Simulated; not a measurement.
# Fe2F2, PBE: a self-consistent calculation at fixed positions

Program: an electronic-structure code (development build), plane waves with its own PAW datasets. The cell is a known structure type with other elements put in, at an estimated volume, with no exact symmetry. It was generated, and needn't be a real material.

## Input

Lengths are in Å, energies in eV and positions fractional. Keys for the starting density, mixing and convergence are left out.

```yaml
crystal:
  lattice:
    - [3.078222, -0.042724, -0.012915]
    - [-1.576111, 2.621277, 0.026121]
    - [-0.019206, 0.033765, 4.44325]
  atoms:
    - { symbol: Fe, position: [0.969197, 0.950277, 0.994527], spin: 2.28, spin_axis: [0.0, 0.0, 1.0] }
    - { symbol: Fe, position: [0.966592, 0.997717, 0.53926], spin: 2.28, spin_axis: [0.86603, 0.0, -0.5] }
    - { symbol: F, position: [0.34939, 0.672622, 0.246565] }
    - { symbol: F, position: [0.67315, 0.365533, 0.724317] }
kpoints:
  mp_grid: { grid: [7, 7, 4], shift: [0.5, 0.0, 0.5] }
magnetization:
  noncollinear: true
  spin_orbit: false
scf:
  occupations: { method: fermi_dirac }
hamiltonian:
  pseudopotentials: { kind: paw }
  xc: pbe
basis:
  ecutwfc: 420
```

## Result

The moments were held by a constraint that the input above leaves out: spin_locking {"lock_directions": true}.

- Free energy: -10571.1342 eV per cell, -2642.7835 eV per atom (its zero depends on the PAW datasets)
- Energy extrapolated to zero smearing: -10571.0662 eV per cell
- Valence electrons: 46
- k-points at the start of the run: 98
- Spin: spinor wavefunctions
- Total spin moment of the cell: about (2.2, 0.0, 1.4) μB

Electrons near each atom are the smooth valence density's integral over a sphere (radii in Å: Fe 1.40, F 0.96). The spheres may overlap, only waves up to 11 Å⁻¹ are summed, and the values aren't ionic charges. The spin moments are the program's own, under a smooth weight round each atom that overlaps its neighbours', so an atom can show some of a neighbour's spin and they needn't add up to the total.

| Atom | Electrons | Spin moment (x, y, z), μB |
|---|---|---|
| Fe 1 | 16.38 | 0.07, 0.00, 2.34 |
| Fe 2 | 16.72 | 1.97, 0.00, -1.05 |
| F 3 | 6.79 | 0.17, 0.00, 0.18 |
| F 4 | 6.90 | 0.34, 0.00, 0.01 |

Long-wave Fourier components of the smooth valence density, as its integral over the cell times exp(-iG·r), in electrons:

| h k l | d, Å | Re | Im |
|---|---|---|---|
| 0 0 1 | 4.443 | -0.44 | 3.70 |
| 1 -1 0 | 2.681 | 17.3 | 0.64 |
| 1 0 0 | 2.616 | 15.6 | 4.61 |
| 0 1 0 | 2.599 | 15.1 | 4.09 |
| 1 -1 -1 | 2.311 | -7.17 | -5.32 |
| 1 -1 1 | 2.280 | 8.29 | 0.92 |
| 0 1 1 | 2.258 | 7.29 | 5.25 |
| 1 0 1 | 2.255 | -7.44 | 2.39 |
| 1 0 -1 | 2.254 | 8.60 | -4.00 |
| 0 1 -1 | 2.229 | -6.77 | 1.54 |
| 0 0 2 | 2.221 | 8.89 | -5.35 |
| 1 -1 -2 | 1.723 | 16.2 | 2.77 |
| 0 1 2 | 1.701 | 15.9 | -0.43 |
| 1 -1 2 | 1.698 | 15.6 | -2.04 |
